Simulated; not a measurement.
# Ru3PdLa2, a composed functional: a self-consistent calculation at fixed positions

Program: an electronic-structure code (development build), plane waves with its own PAW datasets. The cell is a crystal's, with a point defect. It was generated, and needn't be a real material.

## Input

Lengths are in Å, energies in eV and positions fractional. Keys for the starting density, mixing and convergence are left out.

```yaml
crystal:
  lattice:
    - [-0.047097, 3.870811, 3.857804]
    - [3.946831, -0.132464, 3.943171]
    - [3.887713, 3.897061, -0.073347]
  atoms:
    - { symbol: Ru, position: [0.613037, 0.625363, 0.666386] }
    - { symbol: Ru, position: [0.000899, 0.655496, 0.699887] }
    - { symbol: Pd, position: [0.608662, 0.665808, 0.141802] }
    - { symbol: Ru, position: [0.655441, 0.13369, 0.613116] }
    - { symbol: La, position: [0.002998, 0.969488, 0.000384] }
    - { symbol: La, position: [0.234921, 0.211345, 0.288283] }
kpoints:
  mp_grid: { grid: [4, 4, 4], shift: [0.0, 0.5, 0.5] }
magnetization:
  spin_polarized: false
scf:
  occupations: { method: fermi_dirac }
  lower_state_search: "off"
hamiltonian:
  pseudopotentials: { kind: paw }
  xc: { exchange: r2scan, correlation: pbe }
basis:
  ecutwfc: 500
```

## Result

- Free energy: -37183.3987 eV per cell, -6197.2331 eV per atom (its zero depends on the PAW datasets)
- Energy extrapolated to zero smearing: -37183.3184 eV per cell
- Valence electrons: 88
- k-points at the start of the run: 32
- Spin: not polarised

Electrons near each atom are the smooth valence density's integral over a sphere (radii in Å: Ru 1.40, Pd 1.40, La 1.40). The spheres may overlap, only waves up to 11 Å⁻¹ are summed, and the values aren't ionic charges.

| Atom | Electrons |
|---|---|
| Ru 1 | 15.25 |
| Ru 2 | 15.48 |
| Pd 3 | 17.56 |
| Ru 4 | 15.19 |
| La 5 | 8.36 |
| La 6 | 8.31 |

Long-wave Fourier components of the smooth valence density, as its integral over the cell times exp(-iG·r), in electrons:

| h k l | d, Å | Re | Im |
|---|---|---|---|
| 0 1 0 | 4.659 | -6.69 | 17.7 |
| 0 0 1 | 4.567 | -5.56 | 13.4 |
| 1 0 0 | 4.527 | -8.15 | 21.2 |
| 1 1 1 | 4.455 | -14.5 | -9.62 |
| 1 0 1 | 3.947 | -7.05 | 2.46 |
| 0 1 1 | 3.940 | -5.78 | 5.20 |
| 1 1 0 | 3.935 | -4.63 | -5.13 |
| 0 1 -1 | 2.844 | 4.16 | 10.1 |
| 1 -1 0 | 2.826 | 12.2 | -2.97 |
| 1 2 1 | 2.787 | 7.30 | 0.07 |
| 1 0 -1 | 2.781 | 10.2 | -9.16 |
| 1 1 2 | 2.752 | 5.56 | 3.95 |
| 2 1 1 | 2.732 | 11.0 | -9.60 |
| 1 -1 1 | 2.424 | 17.9 | -9.36 |

This state isn't known to be the ground state.
